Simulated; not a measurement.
# TiSr15S16, PBE: a self-consistent calculation at fixed positions

Program: an electronic-structure code (development build), plane waves with its own PAW datasets. The cell is a crystal's, with a point defect. It was generated, and needn't be a real material.

## Input

Lengths are in Å, energies in eV and positions fractional. Keys for the starting density, mixing and convergence are left out.

```yaml
crystal:
  lattice:
    - [-6.07696167, 6.07696167, 6.07696167]
    - [6.07696167, -6.07696167, 6.07696167]
    - [6.07696167, 6.07696167, -6.07696167]
  atoms:
    - { symbol: Ti, position: [0.0, 0.0, 0.0], spin: 2.0 }
    - { symbol: Sr, position: [0.0, 0.25, 0.75] }
    - { symbol: Sr, position: [0.0, 0.5, 0.5] }
    - { symbol: Sr, position: [0.0, 0.75, 0.25] }
    - { symbol: Sr, position: [0.25, 0.0, 0.75] }
    - { symbol: Sr, position: [0.25, 0.25, 0.5] }
    - { symbol: Sr, position: [0.25, 0.5, 0.25] }
    - { symbol: Sr, position: [0.25, 0.75, 0.0] }
    - { symbol: Sr, position: [0.5, 0.0, 0.5] }
    - { symbol: Sr, position: [0.5, 0.25, 0.25] }
    - { symbol: Sr, position: [0.5, 0.5, 0.0] }
    - { symbol: Sr, position: [0.5, 0.75, 0.75] }
    - { symbol: Sr, position: [0.75, 0.0, 0.25] }
    - { symbol: Sr, position: [0.75, 0.25, 0.0] }
    - { symbol: Sr, position: [0.75, 0.5, 0.75] }
    - { symbol: Sr, position: [0.75, 0.75, 0.5] }
    - { symbol: S, position: [0.5, 0.5, 0.5] }
    - { symbol: S, position: [0.5, 0.75, 0.25] }
    - { symbol: S, position: [0.5, 0.0, 0.0] }
    - { symbol: S, position: [0.5, 0.25, 0.75] }
    - { symbol: S, position: [0.75, 0.5, 0.25] }
    - { symbol: S, position: [0.742640958, 0.742640958, 0.0] }
    - { symbol: S, position: [0.742640958, 0.0, 0.742640958] }
    - { symbol: S, position: [0.75, 0.25, 0.5] }
    - { symbol: S, position: [0.0, 0.5, 0.0] }
    - { symbol: S, position: [0.0, 0.742640958, 0.742640958] }
    - { symbol: S, position: [0.0, 0.0, 0.5] }
    - { symbol: S, position: [0.0, 0.257359042, 0.257359042] }
    - { symbol: S, position: [0.25, 0.5, 0.75] }
    - { symbol: S, position: [0.25, 0.75, 0.5] }
    - { symbol: S, position: [0.257359042, 0.0, 0.257359042] }
    - { symbol: S, position: [0.257359042, 0.257359042, 0.0] }
kpoints:
  mp_grid: { grid: [2, 2, 2], shift: [0.5, 0.5, 0.5] }
magnetization:
  spin_polarized: true
scf:
  occupations: { method: fermi_dirac }
hamiltonian:
  pseudopotentials: { kind: paw }
  xc: pbe
basis:
  ecutwfc: 420
```

## Result

- Free energy: -70160.9062 eV per cell, -2192.5283 eV per atom (its zero depends on the PAW datasets)
- Energy extrapolated to zero smearing: -70160.8110 eV per cell
- Valence electrons: 258
- k-points at the start of the run: 2
- Spin: collinear

Electrons near each atom are the smooth valence density's integral over a sphere (radii in Å: Ti 1.40, Sr 1.40, S 1.32). The spheres may overlap, only waves up to 11 Å⁻¹ are summed, and the values aren't ionic charges. The spin moments are the program's own, from other spheres that don't overlap.

| Atom | Electrons | Spin moment, μB |
|---|---|---|
| Ti 1 | 10.29 | 1.75 |
| Sr 2 | 8.02 | 0.00 |
| Sr 3 | 8.04 | 0.00 |
| Sr 4 | 8.02 | 0.00 |
| Sr 5 | 8.02 | 0.00 |
| Sr 6 | 8.02 | 0.00 |
| Sr 7 | 8.02 | 0.00 |
| Sr 8 | 8.02 | 0.00 |
| Sr 9 | 8.04 | 0.00 |
| Sr 10 | 8.02 | 0.00 |
| Sr 11 | 8.04 | 0.00 |
| Sr 12 | 8.02 | 0.00 |
| Sr 13 | 8.02 | 0.00 |
| Sr 14 | 8.02 | 0.00 |
| Sr 15 | 8.02 | 0.00 |
| Sr 16 | 8.02 | 0.00 |
| S 17 | 5.35 | 0.00 |
| S 18 | 5.35 | 0.00 |
| S 19 | 5.35 | 0.00 |
| S 20 | 5.35 | 0.00 |
| S 21 | 5.35 | 0.00 |
| S 22 | 5.32 | -0.02 |
| S 23 | 5.32 | -0.02 |
| S 24 | 5.35 | 0.00 |
| S 25 | 5.35 | 0.00 |
| S 26 | 5.32 | -0.02 |
| S 27 | 5.35 | 0.00 |
| S 28 | 5.32 | -0.02 |
| S 29 | 5.35 | 0.00 |
| S 30 | 5.35 | 0.00 |
| S 31 | 5.32 | -0.02 |
| S 32 | 5.32 | -0.02 |

Long-wave Fourier components of the smooth valence density, as its integral over the cell times exp(-iG·r), in electrons:

| h k l | d, Å | Re | Im |
|---|---|---|---|
| 0 0 1 | 8.594 | 1.16 | 0.00 |
| 0 1 0 | 8.594 | 1.16 | 0.00 |
| 0 1 -1 | 8.594 | 1.16 | 0.00 |
| 1 0 0 | 8.594 | 1.16 | 0.00 |
| 1 0 -1 | 8.594 | 1.16 | 0.00 |
| 1 -1 0 | 8.594 | 1.16 | 0.00 |
| 1 1 -1 | 6.077 | 2.38 | 0.00 |
| 1 -1 1 | 6.077 | 2.38 | 0.00 |
| 1 -1 -1 | 6.077 | 2.38 | 0.00 |
| 0 1 1 | 4.962 | 1.68 | 0.00 |
| 0 1 -2 | 4.962 | 1.68 | 0.00 |
| 0 2 -1 | 4.962 | 1.68 | 0.00 |
| 1 0 1 | 4.962 | 1.68 | 0.00 |
| 1 0 -2 | 4.962 | 1.68 | 0.00 |

This state isn't known to be the ground state.
